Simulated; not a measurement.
# Al4As4, r2SCAN: a self-consistent calculation at fixed positions

Program: an electronic-structure code (development build), plane waves with its own PAW datasets. The cell is strained, with displaced atoms. It was generated, and needn't be a real material.

## Input

Lengths are in Å, energies in eV and positions fractional. Keys for the starting density, mixing and convergence are left out.

```yaml
crystal:
  lattice:
    - [-2.829689, 5.569397, 2.809612]
    - [2.78387, -2.793011, 5.59003]
    - [2.765121, 2.756784, -0.008739]
  atoms:
    - { symbol: Al, position: [0.019159, 0.037581, 0.986372] }
    - { symbol: Al, position: [0.016343, 0.52487, 0.443216] }
    - { symbol: Al, position: [0.531446, 0.729248, 0.691055] }
    - { symbol: Al, position: [0.512067, 0.268941, 0.240693] }
    - { symbol: As, position: [0.126885, 0.192944, 0.447344] }
    - { symbol: As, position: [0.094324, 0.658735, 0.987071] }
    - { symbol: As, position: [0.644642, 0.934747, 0.165864] }
    - { symbol: As, position: [0.595054, 0.440735, 0.714129] }
kpoints:
  mp_grid: { grid: [3, 3, 5], shift: [0.5, 0.5, 0.5] }
magnetization:
  spin_polarized: false
scf:
  occupations: { method: fermi_dirac }
  lower_state_search: "off"
hamiltonian:
  pseudopotentials: { kind: paw }
  xc: r2scan
basis:
  ecutwfc: 500
```

## Result

- Free energy: -21620.6150 eV per cell, -2702.5769 eV per atom (its zero depends on the PAW datasets)
- Energy extrapolated to zero smearing: -21620.6149 eV per cell
- Valence electrons: 72
- k-points at the start of the run: 23
- Spin: not polarised

Electrons near each atom are the smooth valence density's integral over a sphere (radii in Å: Al 1.40, As 1.40). The spheres may overlap, only waves up to 11 Å⁻¹ are summed, and the values aren't ionic charges.

| Atom | Electrons |
|---|---|
| Al 1 | 2.33 |
| Al 2 | 2.83 |
| Al 3 | 2.41 |
| Al 4 | 2.32 |
| As 5 | 14.52 |
| As 6 | 14.56 |
| As 7 | 14.34 |
| As 8 | 14.65 |

Long-wave Fourier components of the smooth valence density, as the integral over the cell of the density times exp(-iG·r), in electrons:

| h k l | d, Å | Re | Im |
|---|---|---|---|
| 0 1 0 | 6.740 | -3.39 | -0.98 |
| 1 0 0 | 6.478 | 1.23 | 1.14 |
| 1 -1 0 | 5.130 | 4.61 | 1.99 |
| 1 1 0 | 4.316 | -3.69 | 4.20 |
| 0 0 1 | 3.744 | 3.61 | -1.86 |
| 1 0 1 | 3.733 | 0.01 | -0.85 |
| 0 2 0 | 3.370 | 2.77 | -2.30 |
| 1 -1 1 | 3.340 | -2.66 | 3.57 |
| 0 1 1 | 3.340 | 1.39 | 1.39 |
| 2 0 0 | 3.239 | 7.52 | -41.5 |
| 1 -2 0 | 3.224 | 2.77 | 42.2 |
| 0 1 -1 | 3.209 | -3.42 | 40.4 |
| 1 1 1 | 3.196 | 2.51 | 42.3 |
| 2 -1 0 | 3.136 | -7.30 | 0.41 |

This state isn't known to be the ground state.
